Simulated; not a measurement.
# In2SeIr3, PBE with spin-orbit coupling: a self-consistent calculation at fixed positions

Program: an electronic-structure code (development build), plane waves with its own PAW datasets. The cell is a crystal's, with a point defect. It was generated, and needn't be a real material.

## Input

Lengths are in Å, energies in eV and positions fractional. Keys for the starting density, mixing and convergence are left out.

```yaml
crystal:
  lattice:
    - [3.158162, 5.252186, -0.086643]
    - [3.180777, -5.265257, -0.045118]
    - [0.09915, 0.013643, -3.536414]
  atoms:
    - { symbol: In, position: [0.356318, 0.673474, 0.059995] }
    - { symbol: In, position: [0.65835, 0.349809, 0.021355] }
    - { symbol: Se, position: [0.015041, 0.020956, 0.023747] }
    - { symbol: Ir, position: [0.461397, 0.974794, 0.455243] }
    - { symbol: Ir, position: [0.021625, 0.51817, 0.449647] }
    - { symbol: Ir, position: [0.494207, 0.515847, 0.526299] }
kpoints:
  mp_grid: { grid: [4, 4, 5], shift: [0.0, 0.5, 0.5] }
magnetization:
  noncollinear: true
  spin_orbit: true
scf:
  occupations: { method: gaussian, width: 0.0132 }
hamiltonian:
  pseudopotentials: { kind: paw_fr }
  xc: pbe
basis:
  ecutwfc: 420
```

## Result

- Free energy: -52559.8416 eV per cell, -8759.9736 eV per atom (its zero depends on the PAW datasets)
- Energy extrapolated to zero smearing: -52559.8411 eV per cell
- Valence electrons: 93
- k-points at the start of the run: 40
- Spin: spinor wavefunctions, with every site's spin moment under 0.01 μB

Electrons near each atom are the smooth valence density's integral over a sphere (radii in Å: In 1.40, Se 1.40, Ir 1.40). The spheres may overlap, only waves up to 11 Å⁻¹ are summed, and the values aren't ionic charges.

| Atom | Electrons |
|---|---|
| In 1 | 12.88 |
| In 2 | 12.02 |
| Se 3 | 14.48 |
| Ir 4 | 16.13 |
| Ir 5 | 16.05 |
| Ir 6 | 16.31 |

Long-wave Fourier components of the smooth valence density, as its integral over the cell times exp(-iG·r), in electrons:

| h k l | d, Å | Re | Im |
|---|---|---|---|
| 0 1 0 | 5.436 | -11.7 | 4.34 |
| 1 0 0 | 5.414 | -12.5 | -6.63 |
| 1 -1 0 | 5.259 | -8.46 | 1.36 |
| 0 0 1 | 3.534 | -5.01 | -11.0 |
| 1 1 0 | 3.166 | 17.2 | -6.53 |
| 1 -2 0 | 3.073 | 16.0 | 2.73 |
| 2 -1 0 | 3.061 | 15.5 | 2.19 |
| 1 0 1 | 3.023 | 9.42 | 2.40 |
| 0 1 1 | 3.015 | 14.8 | -5.84 |
| 1 -1 1 | 2.944 | 15.3 | 6.38 |
| 1 -1 -1 | 2.922 | 12.7 | -8.20 |
| 0 1 -1 | 2.913 | 10.4 | -3.74 |
| 1 0 -1 | 2.899 | 14.1 | 4.86 |
| 0 2 0 | 2.718 | 29.7 | -2.69 |

This state isn't known to be the ground state.
